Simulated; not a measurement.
# Ir5Th, PBE: a self-consistent calculation at fixed positions

Program: an electronic-structure code (development build), plane waves with its own PAW datasets. The cell is strained, with displaced atoms. It was generated, and needn't be a real material.

## Input

Lengths are in Å, energies in eV and positions fractional. Keys for the starting density, mixing and convergence are left out.

```yaml
crystal:
  lattice:
    - [5.356981, -0.0883, -0.119342]
    - [-2.754961, 4.660705, 0.176771]
    - [-0.096282, 0.109088, 4.180807]
  atoms:
    - { symbol: Ir, position: [0.360653, 0.681962, 0.029569] }
    - { symbol: Ir, position: [0.633812, 0.287494, 0.004464] }
    - { symbol: Ir, position: [0.477105, 0.003102, 0.523657] }
    - { symbol: Ir, position: [0.50853, 0.495766, 0.478714] }
    - { symbol: Ir, position: [0.989189, 0.47861, 0.484211] }
    - { symbol: Th, position: [0.014804, 0.992175, 0.973713] }
kpoints:
  mp_grid: { grid: [4, 4, 4], shift: [0.5, 0.0, 0.0] }
magnetization:
  spin_polarized: false
scf:
  occupations: { method: fermi_dirac, width: 0.0398 }
hamiltonian:
  pseudopotentials: { kind: paw }
  xc: pbe
basis:
  ecutwfc: 420
```

## Result

- Free energy: -72911.5628 eV per cell, -12151.9271 eV per atom (its zero depends on the PAW datasets)
- Energy extrapolated to zero smearing: -72911.5436 eV per cell
- Valence electrons: 97
- k-points at the start of the run: 32
- Spin: not polarised

Electrons near each atom are the smooth valence density's integral over a sphere (radii in Å: Ir 1.40, Th 1.40). The spheres may overlap, only waves up to 11 Å⁻¹ are summed, and the values aren't ionic charges.

| Atom | Electrons |
|---|---|
| Ir 1 | 16.37 |
| Ir 2 | 16.44 |
| Ir 3 | 16.47 |
| Ir 4 | 16.32 |
| Ir 5 | 16.22 |
| Th 6 | 8.60 |

Long-wave Fourier components of the smooth valence density, as its integral over the cell times exp(-iG·r), in electrons:

| h k l | d, Å | Re | Im |
|---|---|---|---|
| 1 -1 0 | 4.692 | -19.6 | -2.38 |
| 0 1 0 | 4.610 | -14.8 | -2.90 |
| 1 0 0 | 4.566 | -23.5 | -1.28 |
| 0 0 1 | 4.174 | -6.17 | -2.71 |
| 1 -1 -1 | 3.223 | 2.28 | 2.06 |
| 0 1 1 | 3.175 | 9.17 | 6.84 |
| 1 0 -1 | 3.100 | 1.47 | -1.23 |
| 1 0 1 | 3.062 | -0.21 | 0.65 |
| 1 -1 1 | 3.023 | 5.37 | 1.64 |
| 0 1 -1 | 3.019 | 6.01 | -4.09 |
| 1 -2 0 | 2.702 | 11.1 | -6.05 |
| 2 -1 0 | 2.675 | 10.6 | 2.08 |
| 1 1 0 | 2.630 | 10.0 | -1.35 |
| 2 -2 0 | 2.346 | 16.1 | 0.79 |

This state isn't known to be the ground state.
